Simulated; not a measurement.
# Sb4Ag2Lu2, RPBE: a self-consistent calculation at fixed positions

Program: an electronic-structure code (development build), plane waves with its own PAW datasets. The cell is a known structure type with other elements put in, at an estimated volume. It was generated, and needn't be a real material.

## Input

Lengths are in Å, energies in eV and positions fractional. Keys for the starting density, mixing and convergence are left out.

```yaml
crystal:
  lattice:
    - [4.254591, 0.0, 0.0]
    - [0.0, 4.254591, 0.0]
    - [0.0, 0.0, 10.452951]
  atoms:
    - { symbol: Sb, position: [0.75, 0.25, 0.0] }
    - { symbol: Sb, position: [0.25, 0.75, 0.0] }
    - { symbol: Ag, position: [0.75, 0.25, 0.5] }
    - { symbol: Ag, position: [0.25, 0.75, 0.5] }
    - { symbol: Sb, position: [0.25, 0.25, 0.67363] }
    - { symbol: Sb, position: [0.75, 0.75, 0.32637] }
    - { symbol: Lu, position: [0.25, 0.25, 0.23788] }
    - { symbol: Lu, position: [0.75, 0.75, 0.76212] }
kpoints:
  mp_grid: { grid: [4, 4, 2], shift: [0.0, 0.0, 0.5] }
magnetization:
  spin_polarized: false
scf:
  occupations: { method: fermi_dirac }
  lower_state_search: "off"
hamiltonian:
  pseudopotentials: { kind: paw }
  xc: rpbe
basis:
  ecutwfc: 420
```

## Result

- Free energy: -70662.9016 eV per cell, -8832.8627 eV per atom (its zero depends on the PAW datasets)
- Energy extrapolated to zero smearing: -70662.8689 eV per cell
- Valence electrons: 148
- k-points at the start of the run: 6
- Spin: not polarised

Electrons near each atom are the smooth valence density's integral over a sphere (radii in Å: Sb 1.40, Ag 1.40, Lu 1.40). The spheres may overlap, only waves up to 11 Å⁻¹ are summed, and the values aren't ionic charges.

| Atom | Electrons |
|---|---|
| Sb 1 | 13.15 |
| Sb 2 | 13.15 |
| Ag 3 | 18.16 |
| Ag 4 | 18.16 |
| Sb 5 | 13.27 |
| Sb 6 | 13.27 |
| Lu 7 | 22.78 |
| Lu 8 | 22.78 |

Long-wave Fourier components of the smooth valence density, as its integral over the cell times exp(-iG·r), in electrons:

| h k l | d, Å | Re | Im |
|---|---|---|---|
| 0 0 1 | 10.453 | -17.6 | 0.00 |
| 0 0 2 | 5.226 | 0.67 | 0.00 |
| 0 1 1 | 3.941 | -19.8 | 0.00 |
| 0 1 -1 | 3.941 | 19.8 | 0.00 |
| 1 0 1 | 3.941 | -19.8 | 0.00 |
| 1 0 -1 | 3.941 | 19.8 | 0.00 |
| 0 0 3 | 3.484 | 3.31 | 0.00 |
| 0 1 2 | 3.300 | -21.2 | 0.00 |
| 0 1 -2 | 3.300 | 21.2 | 0.00 |
| 1 0 2 | 3.300 | -21.2 | 0.00 |
| 1 0 -2 | 3.300 | 21.2 | 0.00 |
| 1 1 0 | 3.009 | -8.94 | 0.00 |
| 1 -1 0 | 3.009 | 8.94 | 0.00 |
| 1 1 1 | 2.891 | -1.96 | 0.00 |

This state isn't known to be the ground state.
